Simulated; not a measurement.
# Ru2TbSi2, PBE +U: a self-consistent calculation at fixed positions

Program: an electronic-structure code (development build), plane waves with its own PAW datasets. The cell matches entry 1538172 of the Crystallography Open Database, at 1.023 times its volume per atom.

## Input

Lengths are in Å, energies in eV and positions fractional. Keys for the starting density, mixing and convergence are left out.

```yaml
crystal:
  lattice:
    - [-2.0935692, 2.0935692, 4.82216085]
    - [2.0935692, -2.0935692, 4.82216085]
    - [2.0935692, 2.0935692, -4.82216085]
  atoms:
    - { symbol: Ru, position: [0.75, 0.25, 0.5] }
    - { symbol: Ru, position: [0.25, 0.75, 0.5] }
    - { symbol: Tb, position: [0.0, 0.0, 0.0] }
    - { symbol: Si, position: [0.371, 0.371, 0.0] }
    - { symbol: Si, position: [0.629, 0.629, 0.0] }
kpoints:
  mp_grid: { grid: [5, 5, 6], shift: [0.0, 0.0, 0.0] }
magnetization:
  spin_polarized: true
scf:
  occupations: { method: fermi_dirac }
hamiltonian:
  pseudopotentials: { kind: paw }
  xc: pbe
  hubbard:
    projectors: all-electron-ortho-atomic
    sites:
      - { species: Ru, l: d, u_eff: 2.1 }
      - { species: Tb, l: f, u_eff: 3.62 }
basis:
  ecutwfc: 420
```

## Result

- Free energy: -22973.0568 eV per cell, -4594.6114 eV per atom (its zero depends on the PAW datasets)
- Energy extrapolated to zero smearing: -22973.0196 eV per cell
- Valence electrons: 59
- k-points at the start of the run: 76 (the crystal's symmetry wasn't imposed)
- Spin: collinear
- Total spin moment of the cell: about 6.1 μB

Electrons near each atom are the smooth valence density's integral over a sphere (radii in Å: Ru 1.40, Tb 1.40, Si 1.40). The spheres may overlap, only waves up to 11 Å⁻¹ are summed, and the values aren't ionic charges. The spin moments are the program's own, from other spheres that don't overlap.

| Atom | Electrons | Spin moment, μB |
|---|---|---|
| Ru 1 | 15.47 | -0.01 |
| Ru 2 | 15.47 | -0.01 |
| Tb 3 | 16.65 | 6.07 |
| Si 4 | 3.90 | 0.00 |
| Si 5 | 3.90 | 0.00 |

Long-wave Fourier components of the smooth valence density, as its integral over the cell times exp(-iG·r), in electrons:

| h k l | d, Å | Re | Im |
|---|---|---|---|
| 1 1 -1 | 4.822 | -11.4 | 0.00 |
| 0 1 0 | 3.841 | 11.0 | 0.00 |
| 0 1 -1 | 3.841 | 11.0 | 0.00 |
| 1 0 0 | 3.841 | 11.0 | 0.00 |
| 1 0 -1 | 3.841 | 11.0 | 0.00 |
| 0 0 1 | 2.961 | -5.78 | 0.00 |
| 1 -1 0 | 2.961 | -5.78 | 0.00 |
| 1 2 -2 | 2.550 | 10.9 | 0.00 |
| 1 2 -1 | 2.550 | 10.9 | 0.00 |
| 2 1 -2 | 2.550 | 10.9 | 0.00 |
| 2 1 -1 | 2.550 | 10.9 | 0.00 |
| 0 2 -1 | 2.523 | 25.9 | 0.00 |
| 1 1 0 | 2.523 | 25.9 | 0.00 |
| 1 1 -2 | 2.523 | 25.9 | 0.00 |

This state isn't known to be the ground state. An open f shell has many self-consistent states, and a run often ends in a higher one.
